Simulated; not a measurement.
# BiN2Th2, r2SCAN: a self-consistent calculation at fixed positions

Program: an electronic-structure code (development build), plane waves with its own PAW datasets. The cell is strained, with displaced atoms. It was generated, and needn't be a real material.

## Input

Lengths are in Å, energies in eV and positions fractional. Keys for the starting density, mixing and convergence are left out.

```yaml
crystal:
  lattice:
    - [0.01474, 4.028313, -0.015443]
    - [4.125584, 0.01474, 0.016211]
    - [2.04307, 2.047334, -6.842928]
  atoms:
    - { symbol: Bi, position: [0.99856, 0.995706, 0.000799] }
    - { symbol: "N", position: [0.266449, 0.746551, 0.498881] }
    - { symbol: "N", position: [0.758572, 0.26356, 0.494312] }
    - { symbol: Th, position: [0.349908, 0.340858, 0.308909] }
    - { symbol: Th, position: [0.656736, 0.649839, 0.689316] }
kpoints:
  mp_grid: { grid: [5, 5, 3], shift: [0.5, 0.0, 0.0] }
magnetization:
  spin_polarized: false
scf:
  occupations: { method: fermi_dirac }
  lower_state_search: "off"
hamiltonian:
  pseudopotentials: { kind: paw }
  xc: r2scan
basis:
  ecutwfc: 500
```

## Result

- Free energy: -39677.6406 eV per cell, -7935.5281 eV per atom (its zero depends on the PAW datasets)
- Energy extrapolated to zero smearing: -39677.6013 eV per cell
- Valence electrons: 49
- k-points at the start of the run: 38
- Spin: not polarised

Electrons near each atom are the smooth valence density's integral over a sphere (radii in Å: Bi 1.40, N 1.02, Th 1.40). The spheres may overlap, only waves up to 11 Å⁻¹ are summed, and the values aren't ionic charges.

| Atom | Electrons |
|---|---|
| Bi 1 | 12.97 |
| N 2 | 4.91 |
| N 3 | 4.92 |
| Th 4 | 8.59 |
| Th 5 | 8.57 |

Long-wave Fourier components of the smooth valence density, as the integral over the cell of the density times exp(-iG·r), in electrons:

| h k l | d, Å | Re | Im |
|---|---|---|---|
| 0 0 1 | 6.843 | -3.43 | -0.32 |
| 0 1 0 | 3.958 | 3.06 | 0.09 |
| 0 1 1 | 3.941 | 3.89 | -0.01 |
| 1 0 1 | 3.872 | 4.01 | 0.13 |
| 1 0 0 | 3.856 | 3.30 | 0.24 |
| 0 0 2 | 3.421 | 9.75 | 0.17 |
| 0 1 -1 | 3.072 | 16.5 | 0.41 |
| 0 1 2 | 3.048 | 15.6 | 0.45 |
| 1 0 2 | 3.031 | 15.3 | -0.06 |
| 1 0 -1 | 3.008 | 15.5 | -0.10 |
| 1 1 1 | 2.893 | 7.85 | 0.96 |
| 1 -1 0 | 2.872 | 7.71 | -0.17 |
| 1 1 0 | 2.664 | 11.0 | -0.48 |
| 1 1 2 | 2.664 | 10.9 | -0.31 |

This state isn't known to be the ground state.
